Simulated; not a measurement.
# O15Rb2F6V2, a composed functional: a self-consistent calculation at fixed positions

Program: an electronic-structure code (development build), plane waves with its own PAW datasets. The cell is a stack of two films. It was generated, and needn't be a real material.

## Input

Lengths are in Å, energies in eV and positions fractional. Keys for the starting density, mixing and convergence are left out.

```yaml
crystal:
  lattice:
    - [3.548732, -0.012054, -0.03894]
    - [0.742298, 3.377228, -0.016008]
    - [-0.224506, -0.047303, 20.911263]
  atoms:
    - { symbol: O, position: [0.292737, 0.375535, 0.071263] }
    - { symbol: O, position: [0.623386, 0.692477, 0.149982] }
    - { symbol: O, position: [0.961586, 0.025119, 0.229885] }
    - { symbol: O, position: [0.297655, 0.365104, 0.307921] }
    - { symbol: O, position: [0.632309, 0.703449, 0.386812] }
    - { symbol: O, position: [0.307037, 0.369034, 0.00947] }
    - { symbol: O, position: [0.645985, 0.692881, 0.08982] }
    - { symbol: O, position: [0.968393, 0.032078, 0.170115] }
    - { symbol: O, position: [0.306893, 0.364836, 0.251306] }
    - { symbol: O, position: [0.629177, 0.695341, 0.330875] }
    - { symbol: O, position: [0.967234, 0.029767, 0.049577] }
    - { symbol: O, position: [0.299414, 0.357962, 0.129518] }
    - { symbol: O, position: [0.640914, 0.693192, 0.208807] }
    - { symbol: O, position: [0.984652, 0.027004, 0.290111] }
    - { symbol: O, position: [0.308498, 0.350591, 0.369018] }
    - { symbol: Rb, position: [0.936085, 0.813877, 0.483872] }
    - { symbol: Rb, position: [0.926501, 0.807188, 0.762276] }
    - { symbol: F, position: [0.420471, 0.825671, 0.620543] }
    - { symbol: F, position: [0.434239, 0.801762, 0.899416] }
    - { symbol: F, position: [0.436956, 0.320336, 0.480324] }
    - { symbol: F, position: [0.426404, 0.309491, 0.760606] }
    - { symbol: F, position: [0.930617, 0.324513, 0.620327] }
    - { symbol: F, position: [0.916537, 0.316849, 0.902825] }
    - { symbol: V, position: [0.430612, 0.312054, 0.622113] }
    - { symbol: V, position: [0.442385, 0.306522, 0.901981] }
kpoints:
  mp_grid: { grid: [5, 5, 1], shift: [0.0, 0.0, 0.0] }
magnetization:
  spin_polarized: false
scf:
  occupations: { method: gaussian, width: 0.0445 }
  lower_state_search: "off"
hamiltonian:
  pseudopotentials: { kind: paw }
  xc:
    exchange: { pbe: { weight: 1.0, kappa: 1.051, mu: 0.1855 } }
    correlation: lyp
basis:
  ecutwfc: 420
```

## Result

- Free energy: -25567.2797 eV per cell, -1022.6912 eV per atom (its zero depends on the PAW datasets)
- Energy extrapolated to zero smearing: -25567.2629 eV per cell
- Valence electrons: 176
- k-points at the start of the run: 13
- Spin: not polarised

Electrons near each atom are the smooth valence density's integral over a sphere (radii in Å: O 0.95, Rb 1.40, F 0.96, V 1.40). The spheres may overlap, only waves up to 11 Å⁻¹ are summed, and the values aren't ionic charges.

| Atom | Electrons |
|---|---|
| O 1 | 6.36 |
| O 2 | 6.45 |
| O 3 | 6.38 |
| O 4 | 6.52 |
| O 5 | 6.15 |
| O 6 | 5.76 |
| O 7 | 5.86 |
| O 8 | 5.95 |
| O 9 | 6.18 |
| O 10 | 6.20 |
| O 11 | 5.33 |
| O 12 | 6.03 |
| O 13 | 6.03 |
| O 14 | 5.95 |
| O 15 | 5.85 |
| Rb 16 | 7.76 |
| Rb 17 | 7.71 |
| F 18 | 6.94 |
| F 19 | 6.93 |
| F 20 | 6.77 |
| F 21 | 6.77 |
| F 22 | 6.89 |
| F 23 | 6.90 |
| V 24 | 14.36 |
| V 25 | 14.41 |

Long-wave Fourier components of the smooth valence density, as its integral over the cell times exp(-iG·r), in electrons:

| h k l | d, Å | Re | Im |
|---|---|---|---|
| 0 0 1 | 20.907 | 7.52 | -16.8 |
| 0 0 2 | 10.454 | -7.46 | -7.01 |
| 0 0 3 | 6.969 | 2.96 | 16.0 |
| 0 0 4 | 5.227 | -23.2 | 0.59 |
| 0 0 5 | 4.181 | -10.9 | -7.28 |
| 0 0 6 | 3.485 | -20.2 | 12.9 |
| 1 0 0 | 3.468 | -24.6 | -13.1 |
| 1 0 -1 | 3.433 | -1.23 | 5.74 |
| 1 0 1 | 3.410 | 6.17 | -10.7 |
| 0 1 0 | 3.380 | -15.5 | -20.7 |
| 0 1 -1 | 3.339 | -11.6 | -2.58 |
| 0 1 1 | 3.334 | 11.8 | -5.69 |
| 1 0 -2 | 3.312 | -6.31 | 0.33 |
| 1 0 2 | 3.272 | -4.90 | -9.27 |

This state isn't known to be the ground state.
